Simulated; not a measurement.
# La2C2N4Br2, PBE: a self-consistent calculation at fixed positions

Program: an electronic-structure code (development build), plane waves with its own PAW datasets. The cell is a known structure type with other elements put in, then strained and with its atoms displaced. It was generated, and needn't be a real material.

## Input

Lengths are in Å, energies in eV and positions fractional. Keys for the starting density, mixing and convergence are left out.

```yaml
crystal:
  lattice:
    - [5.255487, 0.059491, 0.302908]
    - [0.044983, 3.997285, -0.071173]
    - [-0.966249, -0.146592, 7.291068]
  atoms:
    - { symbol: La, position: [0.816685, 0.258646, 0.24812] }
    - { symbol: La, position: [0.149519, 0.759862, 0.730168] }
    - { symbol: C, position: [0.655858, 0.254455, 0.667393] }
    - { symbol: C, position: [0.367721, 0.792585, 0.361311] }
    - { symbol: "N", position: [0.580536, 0.713567, 0.336474] }
    - { symbol: "N", position: [0.370903, 0.266548, 0.651628] }
    - { symbol: Br, position: [0.757995, 0.753582, 0.937874] }
    - { symbol: Br, position: [0.263993, 0.280752, 0.036829] }
    - { symbol: "N", position: [0.121489, 0.742483, 0.379677] }
    - { symbol: "N", position: [0.866993, 0.210287, 0.630502] }
kpoints:
  mp_grid: { grid: [4, 5, 3], shift: [0.0, 0.5, 0.0] }
magnetization:
  spin_polarized: false
scf:
  occupations: { method: fermi_dirac }
  lower_state_search: "off"
hamiltonian:
  pseudopotentials: { kind: paw }
  xc: pbe
total_charge: -1
basis:
  ecutwfc: 420
```

## Result

- Free energy: -20099.7448 eV per cell, -2009.9745 eV per atom (its zero depends on the PAW datasets)
- Energy extrapolated to zero smearing: -20099.6678 eV per cell
- Valence electrons: 65
- k-points at the start of the run: 31
- Spin: not polarised

Electrons near each atom are the smooth valence density's integral over a sphere (radii in Å: La 1.40, C 1.06, N 1.02, Br 1.40). The spheres may overlap, only waves up to 11 Å⁻¹ are summed, and the values aren't ionic charges.

| Atom | Electrons |
|---|---|
| La 1 | 8.36 |
| La 2 | 8.48 |
| C 3 | 4.84 |
| C 4 | 5.15 |
| N 5 | 5.51 |
| N 6 | 4.96 |
| Br 7 | 6.36 |
| Br 8 | 6.29 |
| N 9 | 5.16 |
| N 10 | 5.49 |

Long-wave Fourier components of the smooth valence density, as its integral over the cell times exp(-iG·r), in electrons:

| h k l | d, Å | Re | Im |
|---|---|---|---|
| 0 0 1 | 7.331 | -5.52 | 1.22 |
| 1 0 0 | 5.249 | 2.69 | 0.11 |
| 1 0 -1 | 4.425 | -3.80 | -0.73 |
| 1 0 1 | 4.127 | 5.17 | 3.53 |
| 0 1 0 | 3.994 | -0.57 | 0.04 |
| 0 0 2 | 3.665 | -9.38 | -0.30 |
| 0 1 -1 | 3.564 | -4.19 | -2.63 |
| 0 1 1 | 3.454 | 2.63 | 0.35 |
| 1 1 0 | 3.208 | 6.85 | 1.18 |
| 1 -1 0 | 3.151 | -4.26 | -0.34 |
| 1 0 -2 | 3.115 | -1.26 | -0.98 |
| 1 1 -1 | 3.023 | -1.00 | 0.96 |
| 1 -1 -1 | 2.910 | 1.93 | -1.34 |
| 1 0 2 | 2.906 | -0.71 | -2.93 |

This state isn't known to be the ground state.
